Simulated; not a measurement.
# Mn2Cr2F8Cd, a composed functional: a self-consistent calculation at fixed positions

Program: an electronic-structure code (development build), plane waves with its own PAW datasets. The cell is a crystal's, with a point defect. It was generated, and needn't be a real material.

## Input

Lengths are in Å, energies in eV and positions fractional. Keys for the starting density, mixing and convergence are left out.

```yaml
crystal:
  lattice:
    - [3.063595, 4.686491, -0.035173]
    - [3.241, -4.803707, 0.038677]
    - [-0.00409, 0.056949, -7.444385]
  atoms:
    - { symbol: Mn, position: [0.004317, 0.013117, 0.029978] }
    - { symbol: Mn, position: [0.012446, 0.019313, 0.500623] }
    - { symbol: Cr, position: [0.390412, 0.689648, 0.726845] }
    - { symbol: Cr, position: [0.668571, 0.387992, 0.268291] }
    - { symbol: F, position: [0.248439, 0.757329, 0.931114] }
    - { symbol: F, position: [0.759619, 0.225341, 0.443609] }
    - { symbol: F, position: [0.773082, 0.24008, 0.020595] }
    - { symbol: F, position: [0.262131, 0.755674, 0.522691] }
    - { symbol: F, position: [0.73742, 0.790876, 0.751896] }
    - { symbol: F, position: [0.304154, 0.260447, 0.256199] }
    - { symbol: F, position: [0.748095, 0.708463, 0.25608] }
    - { symbol: F, position: [0.213472, 0.278737, 0.77155] }
    - { symbol: Cd, position: [0.799829, 0.41603, 0.829428] }
kpoints:
  mp_grid: { grid: [4, 4, 3], shift: [0.0, 0.0, 0.0] }
magnetization:
  spin_polarized: false
scf:
  occupations: { method: fermi_dirac }
  lower_state_search: "off"
hamiltonian:
  pseudopotentials: { kind: paw }
  xc: { exchange: { b88: 0.36, rpw86: 0.64 }, correlation: lda }
basis:
  ecutwfc: 420
```

## Result

- Free energy: -29645.1603 eV per cell, -2280.3969 eV per atom (its zero depends on the PAW datasets)
- Energy extrapolated to zero smearing: -29644.8214 eV per cell
- Valence electrons: 134
- k-points at the start of the run: 26
- Spin: not polarised

Electrons near each atom are the smooth valence density's integral over a sphere (radii in Å: Mn 1.40, Cr 1.40, F 0.96, Cd 1.40). The spheres may overlap, only waves up to 11 Å⁻¹ are summed, and the values aren't ionic charges.

| Atom | Electrons |
|---|---|
| Mn 1 | 13.80 |
| Mn 2 | 13.74 |
| Cr 3 | 14.18 |
| Cr 4 | 14.22 |
| F 5 | 6.72 |
| F 6 | 6.73 |
| F 7 | 6.89 |
| F 8 | 6.72 |
| F 9 | 6.74 |
| F 10 | 6.70 |
| F 11 | 6.75 |
| F 12 | 6.65 |
| Cd 13 | 19.29 |

Long-wave Fourier components of the smooth valence density, as its integral over the cell times exp(-iG·r), in electrons:

| h k l | d, Å | Re | Im |
|---|---|---|---|
| 0 0 1 | 7.444 | 5.50 | 14.2 |
| 0 1 0 | 5.341 | -2.20 | -8.27 |
| 1 0 0 | 5.161 | 15.7 | 18.0 |
| 1 -1 0 | 4.742 | 5.96 | -6.27 |
| 0 1 -1 | 4.359 | 11.2 | 2.28 |
| 0 1 1 | 4.321 | -22.7 | -13.6 |
| 1 0 1 | 4.257 | 15.0 | 9.69 |
| 1 0 -1 | 4.226 | -4.27 | 5.90 |
| 1 -1 1 | 4.028 | -22.6 | -19.9 |
| 1 -1 -1 | 3.972 | 13.6 | 9.44 |
| 0 0 2 | 3.722 | -9.85 | 15.7 |
| 1 1 0 | 3.151 | 42.1 | -24.2 |
| 0 1 -2 | 3.067 | 29.7 | 12.9 |
| 0 1 2 | 3.040 | 49.7 | -15.4 |

This state isn't known to be the ground state.
